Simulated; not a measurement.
# O4H4Ca2, PBE: a self-consistent calculation at fixed positions

Program: an electronic-structure code (development build), plane waves with its own PAW datasets. The cell is a slab in vacuum. It was generated, and needn't be a real material.

## Input

Lengths are in Å, energies in eV and positions fractional. Keys for the starting density, mixing and convergence are left out.

```yaml
crystal:
  lattice:
    - [4.775481, 0.0, 0.0]
    - [0.039226, -3.444889, 0.0]
    - [0.0, 0.0, 17.382432]
  atoms:
    - { symbol: O, position: [0.778163, 0.412127, 0.095747] }
    - { symbol: O, position: [0.799317, 0.933936, 0.274908] }
    - { symbol: O, position: [0.235732, 0.912821, 0.152169] }
    - { symbol: O, position: [0.260101, 0.432536, 0.333867] }
    - { symbol: H, position: [0.578668, 0.404261, 0.090559] }
    - { symbol: H, position: [0.596871, 0.94762, 0.27077] }
    - { symbol: H, position: [0.429062, 0.911008, 0.149364] }
    - { symbol: H, position: [0.429671, 0.428702, 0.333481] }
    - { symbol: Ca, position: [0.005565, 0.914955, 0.032258] }
    - { symbol: Ca, position: [0.006736, 0.415517, 0.209599] }
kpoints:
  mp_grid: { grid: [4, 5, 1], shift: [0.5, 0.0, 0.0] }
magnetization:
  spin_polarized: false
scf:
  occupations: { method: fermi_dirac }
  lower_state_search: "off"
hamiltonian:
  pseudopotentials: { kind: paw }
  xc: pbe
basis:
  ecutwfc: 420
```

## Result

- Free energy: -5968.7392 eV per cell, -596.8739 eV per atom (its zero depends on the PAW datasets)
- Energy extrapolated to zero smearing: -5968.6594 eV per cell
- Valence electrons: 48
- k-points at the start of the run: 10
- Spin: not polarised

Electrons near each atom are the smooth valence density's integral over a sphere (radii in Å: O 0.95, H 0.66, Ca 1.40). The spheres may overlap, only waves up to 11 Å⁻¹ are summed, and the values aren't ionic charges.

| Atom | Electrons |
|---|---|
| O 1 | 5.87 |
| O 2 | 5.78 |
| O 3 | 5.90 |
| O 4 | 5.78 |
| H 5 | 1.08 |
| H 6 | 1.06 |
| H 7 | 1.18 |
| H 8 | 1.58 |
| Ca 9 | 8.48 |
| Ca 10 | 8.72 |

Long-wave Fourier components of the smooth valence density, as its integral over the cell times exp(-iG·r), in electrons:

| h k l | d, Å | Re | Im |
|---|---|---|---|
| 0 0 1 | 17.382 | 17.0 | -33.9 |
| 0 0 2 | 8.691 | -9.25 | -12.6 |
| 0 0 3 | 5.794 | 2.64 | -1.17 |
| 1 0 0 | 4.775 | 15.4 | -0.72 |
| 1 0 1 | 4.605 | 8.27 | -6.09 |
| 1 0 -1 | 4.605 | 10.6 | 12.2 |
| 0 0 4 | 4.346 | 1.38 | -8.04 |
| 1 0 2 | 4.185 | 2.55 | -5.49 |
| 1 0 -2 | 4.185 | -3.13 | 8.34 |
| 1 0 3 | 3.685 | -0.58 | 2.59 |
| 1 0 -3 | 3.685 | 1.29 | -0.53 |
| 0 0 5 | 3.477 | -2.27 | -1.79 |
| 0 1 0 | 3.445 | 0.03 | -0.14 |
| 0 1 1 | 3.379 | 2.87 | 4.49 |

This state isn't known to be the ground state.
